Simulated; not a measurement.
# Mg2C2O6, r2SCAN: a self-consistent calculation at fixed positions

Program: an electronic-structure code (development build), plane waves with its own PAW datasets. The cell matches entry 9001849 of the Crystallography Open Database, at 0.994 times its volume per atom.

## Input

Lengths are in Å, energies in eV and positions fractional. Keys for the starting density, mixing and convergence are left out.

```yaml
crystal:
  lattice:
    - [2.31195199, 1.3348044, 4.99510151]
    - [-2.31195199, 1.3348044, 4.99510151]
    - [0.0, -2.6696088, 4.99510151]
  atoms:
    - { symbol: Mg, position: [0.0, 0.0, 0.0] }
    - { symbol: Mg, position: [0.5, 0.5, 0.5] }
    - { symbol: C, position: [0.25, 0.25, 0.25] }
    - { symbol: C, position: [0.75, 0.75, 0.75] }
    - { symbol: O, position: [0.528, 0.972, 0.25] }
    - { symbol: O, position: [0.25, 0.528, 0.972] }
    - { symbol: O, position: [0.972, 0.25, 0.528] }
    - { symbol: O, position: [0.472, 0.028, 0.75] }
    - { symbol: O, position: [0.75, 0.472, 0.028] }
    - { symbol: O, position: [0.028, 0.75, 0.472] }
kpoints:
  mp_grid: { grid: [5, 5, 5], shift: [0.0, 0.0, 0.0] }
magnetization:
  spin_polarized: false
scf:
  occupations: { method: cold, width: 0.0155 }
  lower_state_search: "off"
hamiltonian:
  pseudopotentials: { kind: paw }
  xc: r2scan
basis:
  ecutwfc: 500
```

## Result

- Free energy: -7774.1535 eV per cell, -777.4154 eV per atom (its zero depends on the PAW datasets)
- Energy extrapolated to zero smearing: -7774.1535 eV per cell
- Valence electrons: 64
- k-points at the start of the run: 19
- Spin: not polarised

Electrons near each atom are the smooth valence density's integral over a sphere (radii in Å: Mg 1.40, C 1.06, O 0.95). The spheres may overlap, only waves up to 11 Å⁻¹ are summed, and the values aren't ionic charges.

| Atom | Electrons |
|---|---|
| Mg 1 | 9.46 |
| Mg 2 | 9.46 |
| C 3 | 5.96 |
| C 4 | 5.96 |
| O 5 | 6.05 |
| O 6 | 6.05 |
| O 7 | 6.05 |
| O 8 | 6.05 |
| O 9 | 6.05 |
| O 10 | 6.05 |

Long-wave Fourier components of the smooth valence density, as its integral over the cell times exp(-iG·r), in electrons:

| h k l | d, Å | Re | Im |
|---|---|---|---|
| 0 1 1 | 3.532 | 4.13 | 0.00 |
| 1 0 1 | 3.532 | 4.13 | 0.00 |
| 1 1 0 | 3.532 | 4.13 | 0.00 |
| 1 1 2 | 2.736 | 22.6 | 0.00 |
| 1 2 1 | 2.736 | 22.6 | 0.00 |
| 2 1 1 | 2.736 | 22.6 | 0.00 |
| 2 2 2 | 2.498 | -13.8 | 0.00 |
| 0 1 -1 | 2.312 | 5.86 | 0.00 |
| 1 -1 0 | 2.312 | 5.86 | 0.00 |
| 1 0 -1 | 2.312 | 5.86 | 0.00 |
| 0 1 2 | 2.098 | -15.1 | 0.00 |
| 0 2 1 | 2.098 | 15.1 | 0.00 |
| 1 0 2 | 2.098 | 15.1 | 0.00 |
| 2 0 1 | 2.098 | -15.1 | 0.00 |

This state isn't known to be the ground state.
